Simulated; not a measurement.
# TeP2Na2O6, r2SCAN: a self-consistent calculation at fixed positions

Program: an electronic-structure code (development build), plane waves with its own PAW datasets. The cell is a known structure type with other elements put in, at an estimated volume. It was generated, and needn't be a real material.

## Input

Lengths are in Å, energies in eV and positions fractional. Keys for the starting density, mixing and convergence are left out.

```yaml
crystal:
  lattice:
    - [2.906611, 4.419135, 0.0]
    - [2.906611, -4.419135, 0.0]
    - [2.435524, 0.0, -5.537777]
  atoms:
    - { symbol: Te, position: [0.0, 0.0, 0.0] }
    - { symbol: P, position: [0.66475, 0.33525, 0.0] }
    - { symbol: P, position: [0.33525, 0.66475, 0.0] }
    - { symbol: Na, position: [0.18392, 0.81608, 0.5] }
    - { symbol: Na, position: [0.81608, 0.18392, 0.5] }
    - { symbol: O, position: [0.3568, 0.0304, 0.7879] }
    - { symbol: O, position: [0.9696, 0.6432, 0.2121] }
    - { symbol: O, position: [0.6432, 0.9696, 0.2121] }
    - { symbol: O, position: [0.0304, 0.3568, 0.7879] }
    - { symbol: O, position: [0.7574, 0.7574, 0.836] }
    - { symbol: O, position: [0.2426, 0.2426, 0.164] }
kpoints:
  mp_grid: { grid: [4, 4, 3], shift: [0.5, 0.5, 0.0] }
magnetization:
  spin_polarized: false
scf:
  occupations: { method: fermi_dirac, width: 0.1113 }
  lower_state_search: "off"
hamiltonian:
  pseudopotentials: { kind: paw }
  xc: r2scan
basis:
  ecutwfc: 500
```

## Result

- Free energy: -14894.3110 eV per cell, -1354.0283 eV per atom (its zero depends on the PAW datasets)
- Energy extrapolated to zero smearing: -14894.2379 eV per cell
- Valence electrons: 80
- k-points at the start of the run: 16
- Spin: not polarised

Electrons near each atom are the smooth valence density's integral over a sphere (radii in Å: Te 1.40, P 1.39, Na 1.40, O 0.95). The spheres may overlap, only waves up to 11 Å⁻¹ are summed, and the values aren't ionic charges.

| Atom | Electrons |
|---|---|
| Te 1 | 14.97 |
| P 2 | 4.61 |
| P 3 | 4.61 |
| Na 4 | 8.36 |
| Na 5 | 8.36 |
| O 6 | 5.72 |
| O 7 | 5.72 |
| O 8 | 5.72 |
| O 9 | 5.72 |
| O 10 | 5.73 |
| O 11 | 5.73 |

Long-wave Fourier components of the smooth valence density, as its integral over the cell times exp(-iG·r), in electrons:

| h k l | d, Å | Re | Im |
|---|---|---|---|
| 0 0 1 | 5.538 | 15.1 | 0.00 |
| 0 1 0 | 4.559 | 19.3 | 0.00 |
| 1 0 0 | 4.559 | 19.3 | 0.00 |
| 1 -1 0 | 4.419 | -0.49 | 0.00 |
| 0 1 1 | 4.327 | 4.83 | 0.00 |
| 1 0 1 | 4.327 | 4.83 | 0.00 |
| 1 -1 1 | 3.454 | 20.4 | 0.00 |
| 1 -1 -1 | 3.454 | 20.4 | 0.00 |
| 0 1 -1 | 3.042 | 2.20 | 0.00 |
| 1 0 -1 | 3.042 | 2.20 | 0.00 |
| 1 1 1 | 2.896 | 1.38 | 0.00 |
| 0 1 2 | 2.841 | 5.91 | 0.00 |
| 1 0 2 | 2.841 | 5.91 | 0.00 |
| 0 0 2 | 2.769 | 4.77 | 0.00 |

This state isn't known to be the ground state.
